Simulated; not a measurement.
# Nd2C2O6, r2SCAN: a self-consistent calculation at fixed positions

Program: an electronic-structure code (development build), plane waves with its own PAW datasets. The cell is a known structure type with other elements put in, at an estimated volume. It was generated, and needn't be a real material.

## Input

Lengths are in Å, energies in eV and positions fractional. Keys for the starting density, mixing and convergence are left out.

```yaml
crystal:
  lattice:
    - [2.51075116, 4.34874342, 0.0]
    - [-2.51075116, 4.34874342, 0.0]
    - [-2.51075116, 1.44957818, 5.80055029]
  atoms:
    - { symbol: Nd, position: [0.0, 0.0, 0.0] }
    - { symbol: Nd, position: [0.5, 0.0, 0.5] }
    - { symbol: C, position: [0.25, 0.5, 0.75] }
    - { symbol: C, position: [0.75, 0.5, 0.25] }
    - { symbol: O, position: [0.5019, 0.2481, 0.75] }
    - { symbol: O, position: [0.25, 0.7519, 0.75] }
    - { symbol: O, position: [0.9981, 0.5, 0.75] }
    - { symbol: O, position: [0.4981, 0.7519, 0.25] }
    - { symbol: O, position: [0.75, 0.2481, 0.25] }
    - { symbol: O, position: [0.0019, 0.5, 0.25] }
kpoints:
  mp_grid: { grid: [4, 5, 3], shift: [0.5, 0.0, 0.5] }
magnetization:
  spin_polarized: false
scf:
  occupations: { method: gaussian, width: 0.1991 }
  lower_state_search: standard
hamiltonian:
  pseudopotentials: { kind: paw }
  xc: r2scan
basis:
  ecutwfc: 500
```

## Result

- Free energy: -18605.0370 eV per cell, -1860.5037 eV per atom (its zero depends on the PAW datasets)
- Energy extrapolated to zero smearing: -18604.7791 eV per cell
- Valence electrons: 72
- k-points at the start of the run: 30
- Spin: not polarised

Electrons near each atom are the smooth valence density's integral over a sphere (radii in Å: Nd 1.40, C 1.06, O 0.95). The spheres may overlap, only waves up to 11 Å⁻¹ are summed, and the values aren't ionic charges.

| Atom | Electrons |
|---|---|
| Nd 1 | 11.69 |
| Nd 2 | 11.69 |
| C 3 | 6.28 |
| C 4 | 6.28 |
| O 5 | 6.07 |
| O 6 | 6.07 |
| O 7 | 6.07 |
| O 8 | 6.07 |
| O 9 | 6.07 |
| O 10 | 6.07 |

Long-wave Fourier components of the smooth valence density, as its integral over the cell times exp(-iG·r), in electrons:

| h k l | d, Å | Re | Im |
|---|---|---|---|
| 0 1 0 | 3.890 | 2.29 | 0.00 |
| 1 0 -1 | 3.890 | 2.29 | 0.00 |
| 1 1 1 | 3.890 | 2.29 | 0.00 |
| 0 1 2 | 3.076 | 26.9 | 0.00 |
| 1 0 1 | 3.076 | 26.9 | 0.00 |
| 1 1 -1 | 3.076 | 26.9 | 0.00 |
| 0 0 2 | 2.900 | -17.6 | 0.00 |
| 1 2 1 | 2.511 | 5.54 | 0.00 |
| 1 -1 -1 | 2.511 | 5.54 | 0.00 |
| 2 1 0 | 2.511 | 5.54 | 0.00 |
| 1 2 0 | 2.304 | 14.8 | 0.00 |
| 1 2 2 | 2.304 | -14.8 | 0.00 |
| 1 -1 0 | 2.304 | -14.8 | 0.00 |
| 1 -1 -2 | 2.304 | 14.8 | 0.00 |

This state isn't known to be the ground state.
